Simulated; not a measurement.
# Au2Br6FeCs, RPBE: a self-consistent calculation at fixed positions

Program: an electronic-structure code (development build), plane waves with its own PAW datasets. The cell is a crystal's, with a point defect. It was generated, and needn't be a real material.

## Input

Lengths are in Å, energies in eV and positions fractional. Keys for the starting density, mixing and convergence are left out.

```yaml
crystal:
  lattice:
    - [0.22586, 7.861596, -0.021195]
    - [7.603388, 0.22586, 0.069742]
    - [3.863805, 4.059172, -5.35991]
  atoms:
    - { symbol: Au, position: [0.990403, 0.013705, 0.974759] }
    - { symbol: Au, position: [0.54426, 0.512666, 0.975354] }
    - { symbol: Br, position: [0.247317, 0.234454, 0.946113] }
    - { symbol: Br, position: [0.268313, 0.815629, 0.021667] }
    - { symbol: Br, position: [0.772286, 0.781899, 0.983022] }
    - { symbol: Br, position: [0.792923, 0.266739, 0.945097] }
    - { symbol: Br, position: [0.698885, 0.728786, 0.564009] }
    - { symbol: Br, position: [0.292413, 0.298873, 0.427894] }
    - { symbol: Fe, position: [0.737189, 0.258616, 0.514381] }
    - { symbol: Cs, position: [0.310333, 0.766879, 0.486986] }
kpoints:
  mp_grid: { grid: [3, 3, 4], shift: [0.0, 0.0, 0.0] }
magnetization:
  spin_polarized: false
scf:
  occupations: { method: fermi_dirac }
  lower_state_search: "off"
hamiltonian:
  pseudopotentials: { kind: paw }
  xc: rpbe
total_charge: -2
basis:
  ecutwfc: 420
```

## Result

- Free energy: -53216.3038 eV per cell, -5321.6304 eV per atom (its zero depends on the PAW datasets)
- Energy extrapolated to zero smearing: -53215.9598 eV per cell
- Valence electrons: 107
- k-points at the start of the run: 19
- Spin: not polarised

Electrons near each atom are the smooth valence density's integral over a sphere (radii in Å: Au 1.40, Br 1.40, Fe 1.40, Cs 1.40). The spheres may overlap, only waves up to 11 Å⁻¹ are summed, and the values aren't ionic charges.

| Atom | Electrons |
|---|---|
| Au 1 | 18.03 |
| Au 2 | 18.11 |
| Br 3 | 6.19 |
| Br 4 | 6.17 |
| Br 5 | 6.22 |
| Br 6 | 6.31 |
| Br 7 | 6.38 |
| Br 8 | 6.22 |
| Fe 9 | 14.86 |
| Cs 10 | 6.74 |

Long-wave Fourier components of the smooth valence density, as its integral over the cell times exp(-iG·r), in electrons:

| h k l | d, Å | Re | Im |
|---|---|---|---|
| 1 0 1 | 6.363 | 0.32 | -2.11 |
| 1 0 0 | 6.325 | -4.65 | 13.6 |
| 0 1 0 | 6.261 | 0.77 | -8.37 |
| 0 1 1 | 6.151 | 6.90 | 7.77 |
| 1 1 1 | 5.625 | 22.7 | -2.82 |
| 0 0 1 | 5.383 | 22.9 | 8.99 |
| 1 -1 0 | 5.305 | 22.7 | -0.64 |
| 2 0 1 | 3.926 | 35.0 | -1.32 |
| 1 1 0 | 3.908 | 36.2 | -9.29 |
| 1 1 2 | 3.871 | 36.3 | -4.11 |
| 1 -1 1 | 3.812 | 36.4 | 2.60 |
| 0 2 1 | 3.796 | 38.7 | -2.55 |
| 1 -1 -1 | 3.746 | 36.6 | -5.74 |
| 2 1 1 | 3.395 | -2.83 | -0.38 |

This state isn't known to be the ground state.
